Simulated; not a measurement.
# Be2Ba2Sb2, r2SCAN: a self-consistent calculation at fixed positions

Program: an electronic-structure code (development build), plane waves with its own PAW datasets. The cell is disordered. It was generated, and needn't be a real material.

## Input

Lengths are in Å, energies in eV and positions fractional. Keys for the starting density, mixing and convergence are left out.

```yaml
crystal:
  lattice:
    - [6.382763, -1.920313, 0.846494]
    - [0.721016, 4.91325, -0.402274]
    - [-0.035821, -0.745292, 5.164539]
  atoms:
    - { symbol: Be, position: [0.981426, 0.389799, 0.083511] }
    - { symbol: Be, position: [0.051967, 0.882067, 0.456495] }
    - { symbol: Ba, position: [0.273501, 0.965273, 0.931228] }
    - { symbol: Ba, position: [0.58434, 0.481296, 0.424099] }
    - { symbol: Sb, position: [0.756335, 0.09193, 0.753537] }
    - { symbol: Sb, position: [0.089544, 0.409284, 0.53356] }
kpoints:
  mp_grid: { grid: [3, 4, 4], shift: [0.0, 0.5, 0.0] }
magnetization:
  spin_polarized: false
scf:
  occupations: { method: fermi_dirac }
  lower_state_search: "off"
hamiltonian:
  pseudopotentials: { kind: paw }
  xc: r2scan
basis:
  ecutwfc: 500
```

## Result

- Free energy: -25113.4948 eV per cell, -4185.5825 eV per atom (its zero depends on the PAW datasets)
- Energy extrapolated to zero smearing: -25113.4598 eV per cell
- Valence electrons: 54
- k-points at the start of the run: 24
- Spin: not polarised

Electrons near each atom are the smooth valence density's integral over a sphere (radii in Å: Be 1.31, Ba 1.40, Sb 1.40). The spheres may overlap, only waves up to 11 Å⁻¹ are summed, and the values aren't ionic charges.

| Atom | Electrons |
|---|---|
| Be 1 | 1.62 |
| Be 2 | 1.73 |
| Ba 3 | 7.48 |
| Ba 4 | 7.43 |
| Sb 5 | 13.32 |
| Sb 6 | 13.29 |

Long-wave Fourier components of the smooth valence density, as its integral over the cell times exp(-iG·r), in electrons:

| h k l | d, Å | Re | Im |
|---|---|---|---|
| 1 0 0 | 6.582 | 7.08 | 2.13 |
| 0 0 1 | 5.045 | -11.6 | 13.4 |
| 0 1 0 | 4.821 | -0.13 | -12.1 |
| 1 0 1 | 4.281 | -12.3 | 2.45 |
| 1 -1 0 | 4.141 | -8.45 | 10.8 |
| 0 1 -1 | 3.902 | 10.4 | -5.75 |
| 1 0 -1 | 3.775 | 0.67 | -3.38 |
| 1 -1 1 | 3.697 | -12.0 | -17.7 |
| 1 1 0 | 3.678 | 0.38 | 1.73 |
| 2 0 0 | 3.291 | -6.43 | -10.5 |
| 0 1 1 | 3.179 | 19.2 | 14.8 |
| 1 1 -1 | 3.095 | 12.2 | -4.26 |
| 2 0 1 | 2.936 | -8.74 | 1.13 |
| 2 -1 0 | 2.890 | -10.7 | 8.58 |

This state isn't known to be the ground state.
